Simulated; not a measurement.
# Ge2Nd2O8, PBE: a self-consistent calculation at fixed positions

Program: an electronic-structure code (development build), plane waves with its own PAW datasets. The cell is a known structure type with other elements put in, then strained and with its atoms displaced. It was generated, and needn't be a real material.

## Input

Lengths are in Å, energies in eV and positions fractional. Keys for the starting density, mixing and convergence are left out.

```yaml
crystal:
  lattice:
    - [0.017824, 5.244828, 0.039334]
    - [5.14868, 0.017824, -0.002792]
    - [2.586335, 2.587899, -5.583456]
  atoms:
    - { symbol: Ge, position: [0.998672, 0.999164, 0.002434] }
    - { symbol: Ge, position: [0.747895, 0.259484, 0.50112] }
    - { symbol: Nd, position: [0.492926, 0.500252, 0.000837] }
    - { symbol: Nd, position: [0.246586, 0.75031, 0.498346] }
    - { symbol: O, position: [0.190567, 0.346609, 0.841314] }
    - { symbol: O, position: [0.105141, 0.221468, 0.342606] }
    - { symbol: O, position: [0.976734, 0.799524, 0.84237] }
    - { symbol: O, position: [0.552978, 0.436412, 0.34369] }
    - { symbol: O, position: [0.55636, 0.896824, 0.66119] }
    - { symbol: O, position: [0.656278, 0.025291, 0.157675] }
    - { symbol: O, position: [0.781409, 0.44072, 0.657283] }
    - { symbol: O, position: [0.188617, 0.805954, 0.165742] }
kpoints:
  mp_grid: { grid: [4, 4, 3], shift: [0.5, 0.5, 0.5] }
magnetization:
  spin_polarized: false
scf:
  occupations: { method: fermi_dirac }
  lower_state_search: "off"
hamiltonian:
  pseudopotentials: { kind: paw }
  xc: pbe
basis:
  ecutwfc: 420
```

## Result

- Free energy: -27795.7943 eV per cell, -2316.3162 eV per atom (its zero depends on the PAW datasets)
- Energy extrapolated to zero smearing: -27795.3052 eV per cell
- Valence electrons: 104
- k-points at the start of the run: 24
- Spin: not polarised

Electrons near each atom are the smooth valence density's integral over a sphere (radii in Å: Ge 1.40, Nd 1.40, O 0.95). The spheres may overlap, only waves up to 11 Å⁻¹ are summed, and the values aren't ionic charges.

| Atom | Electrons |
|---|---|
| Ge 1 | 14.93 |
| Ge 2 | 14.85 |
| Nd 3 | 11.47 |
| Nd 4 | 11.49 |
| O 5 | 5.72 |
| O 6 | 5.68 |
| O 7 | 5.70 |
| O 8 | 5.73 |
| O 9 | 5.68 |
| O 10 | 5.73 |
| O 11 | 5.77 |
| O 12 | 5.72 |

Long-wave Fourier components of the smooth valence density, as its integral over the cell times exp(-iG·r), in electrons:

| h k l | d, Å | Re | Im |
|---|---|---|---|
| 0 0 1 | 5.601 | -0.23 | -0.30 |
| 1 0 0 | 4.778 | 3.29 | 2.26 |
| 1 0 1 | 4.722 | 3.19 | -3.48 |
| 0 1 1 | 4.680 | 4.22 | 3.14 |
| 0 1 0 | 4.676 | 2.14 | -2.88 |
| 1 1 1 | 3.687 | 0.54 | 0.73 |
| 1 -1 0 | 3.661 | -0.03 | -0.57 |
| 1 1 0 | 3.094 | 30.4 | 0.40 |
| 1 -1 -1 | 3.081 | 30.1 | 2.06 |
| 1 1 2 | 3.066 | 30.0 | -0.52 |
| 1 0 -1 | 3.064 | 11.8 | -11.2 |
| 1 -1 1 | 3.049 | 30.5 | 0.76 |
| 0 1 2 | 3.025 | 10.6 | -12.2 |
| 0 1 -1 | 3.021 | 11.8 | 11.9 |

This state isn't known to be the ground state.
